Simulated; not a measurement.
# Dy2Pb6Mn2, PBE +U: a self-consistent calculation at fixed positions

Program: an electronic-structure code (development build), plane waves with its own PAW datasets. The cell is a known structure type with other elements put in, at an estimated volume. It was generated, and needn't be a real material.

## Input

Lengths are in Å, energies in eV and positions fractional. Keys for the starting density, mixing and convergence are left out.

```yaml
crystal:
  lattice:
    - [3.4981157, 2.01963592, 5.63433894]
    - [-3.4981157, 2.01963592, 5.63433894]
    - [0.0, -4.03927082, 5.63433894]
  atoms:
    - { symbol: Dy, position: [0.25, 0.25, 0.25], spin: 5.0 }
    - { symbol: Dy, position: [0.75, 0.75, 0.75], spin: 5.0 }
    - { symbol: Pb, position: [0.7052, 0.7948, 0.25] }
    - { symbol: Pb, position: [0.25, 0.7052, 0.7948] }
    - { symbol: Pb, position: [0.7948, 0.25, 0.7052] }
    - { symbol: Pb, position: [0.2948, 0.2052, 0.75] }
    - { symbol: Pb, position: [0.75, 0.2948, 0.2052] }
    - { symbol: Pb, position: [0.2052, 0.75, 0.2948] }
    - { symbol: Mn, position: [0.0, 0.0, 0.0], spin: 4.5 }
    - { symbol: Mn, position: [0.5, 0.5, 0.5], spin: 4.5 }
kpoints:
  mp_grid: { grid: [3, 3, 3], shift: [0.0, 0.0, 0.0] }
magnetization:
  spin_polarized: true
scf:
  occupations: { method: methfessel_paxton, width: 0.1987 }
hamiltonian:
  pseudopotentials: { kind: paw }
  xc: pbe
  hubbard:
    projectors: atomic
    sites:
      - { species: Dy, l: f, u_eff: 2.91 }
      - { species: Mn, l: d, u_eff: 3.34 }
basis:
  ecutwfc: 420
```

## Result

- Free energy: -100438.1794 eV per cell, -10043.8179 eV per atom (its zero depends on the PAW datasets)
- Energy extrapolated to zero smearing: -100438.1833 eV per cell
- Valence electrons: 154
- k-points at the start of the run: 14 (the crystal's symmetry wasn't imposed)
- Spin: collinear
- Total spin moment of the cell: about 15.0 μB

Electrons near each atom are the smooth valence density's integral over a sphere (radii in Å: Dy 1.40, Pb 1.40, Mn 1.40). The spheres may overlap, only waves up to 11 Å⁻¹ are summed, and the values aren't ionic charges. The spin moments are the program's own, from other spheres that don't overlap.

| Atom | Electrons | Spin moment, μB |
|---|---|---|
| Dy 1 | 17.88 | 4.32 |
| Dy 2 | 17.88 | 4.32 |
| Pb 3 | 12.29 | -0.01 |
| Pb 4 | 12.29 | -0.01 |
| Pb 5 | 12.29 | -0.01 |
| Pb 6 | 12.29 | -0.01 |
| Pb 7 | 12.29 | -0.01 |
| Pb 8 | 12.29 | -0.01 |
| Mn 9 | 15.10 | 3.05 |
| Mn 10 | 15.10 | 3.05 |

Long-wave Fourier components of the smooth valence density, as its integral over the cell times exp(-iG·r), in electrons:

| h k l | d, Å | Re | Im |
|---|---|---|---|
| 0 1 1 | 4.924 | 13.2 | 0.00 |
| 1 0 1 | 4.924 | 13.2 | 0.00 |
| 1 1 0 | 4.924 | 13.2 | 0.00 |
| 1 -1 0 | 3.498 | 32.0 | 0.00 |
| 0 1 -1 | 3.498 | 32.0 | 0.00 |
| 1 0 -1 | 3.498 | 32.0 | 0.00 |
| 1 2 1 | 3.466 | 34.6 | 0.00 |
| 2 1 1 | 3.466 | 34.6 | 0.00 |
| 1 1 2 | 3.466 | 34.6 | 0.00 |
| 0 2 1 | 2.972 | 16.2 | 0.00 |
| 2 0 1 | 2.972 | -16.2 | 0.00 |
| 1 2 0 | 2.972 | -16.2 | 0.00 |
| 2 1 0 | 2.972 | 16.2 | 0.00 |
| 0 1 2 | 2.972 | -16.2 | 0.00 |

This state isn't known to be the ground state. An open f shell has many self-consistent states, and a run often ends in a higher one.
